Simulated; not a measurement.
# K2H2F4, a composed functional: a self-consistent calculation at fixed positions

Program: an electronic-structure code (development build), plane waves with its own PAW datasets. The cell matches entry 1009029 of the Crystallography Open Database, at 1.043 times its volume per atom.

## Input

Lengths are in Å, energies in eV and positions fractional. Keys for the starting density, mixing and convergence are left out.

```yaml
crystal:
  lattice:
    - [-2.87492852, 2.87492852, 3.45295648]
    - [2.87492852, -2.87492852, 3.45295648]
    - [2.87492852, 2.87492852, -3.45295648]
  atoms:
    - { symbol: K, position: [0.25, 0.25, 0.0] }
    - { symbol: K, position: [0.75, 0.75, 0.0] }
    - { symbol: H, position: [0.5, 0.0, 0.5] }
    - { symbol: H, position: [0.0, 0.5, 0.5] }
    - { symbol: F, position: [0.6408, 0.1408, 0.7816] }
    - { symbol: F, position: [0.1408, 0.3592, 0.5] }
    - { symbol: F, position: [0.3592, 0.8592, 0.2184] }
    - { symbol: F, position: [0.8592, 0.6408, 0.5] }
kpoints:
  mp_grid: { grid: [4, 4, 5], shift: [0.0, 0.0, 0.0] }
magnetization:
  spin_polarized: false
scf:
  occupations: { method: cold, width: 0.0272 }
  lower_state_search: "off"
hamiltonian:
  pseudopotentials: { kind: paw }
  xc: { exchange: pbe, correlation: pbe }
basis:
  ecutwfc: 420
```

## Result

- Free energy: -6347.9123 eV per cell, -793.4890 eV per atom (its zero depends on the PAW datasets)
- Energy extrapolated to zero smearing: -6347.9123 eV per cell
- Valence electrons: 48
- k-points at the start of the run: 27
- Spin: not polarised

Electrons near each atom are the smooth valence density's integral over a sphere (radii in Å: K 1.40, H 0.66, F 0.96). The spheres may overlap, only waves up to 11 Å⁻¹ are summed, and the values aren't ionic charges.

| Atom | Electrons |
|---|---|
| K 1 | 7.83 |
| K 2 | 7.83 |
| H 3 | 0.90 |
| H 4 | 0.90 |
| F 5 | 6.76 |
| F 6 | 6.76 |
| F 7 | 6.76 |
| F 8 | 6.76 |

Long-wave Fourier components of the smooth valence density, as its integral over the cell times exp(-iG·r), in electrons:

| h k l | d, Å | Re | Im |
|---|---|---|---|
| 0 0 1 | 4.066 | 1.39 | 0.00 |
| 1 -1 0 | 4.066 | 1.39 | 0.00 |
| 1 1 -1 | 3.453 | 13.4 | 0.00 |
| 1 -1 1 | 2.875 | 6.35 | 0.00 |
| 1 -1 -1 | 2.875 | 6.35 | 0.00 |
| 0 2 -1 | 2.632 | -17.9 | 0.00 |
| 1 1 0 | 2.632 | -17.9 | 0.00 |
| 1 1 -2 | 2.632 | -17.9 | 0.00 |
| 2 0 -1 | 2.632 | -17.9 | 0.00 |
| 0 1 1 | 2.410 | 14.5 | 0.00 |
| 0 1 -2 | 2.410 | -14.5 | 0.00 |
| 1 0 1 | 2.410 | -14.5 | 0.00 |
| 1 0 -2 | 2.410 | 14.5 | 0.00 |
| 1 -2 0 | 2.410 | -14.5 | 0.00 |

This state isn't known to be the ground state.
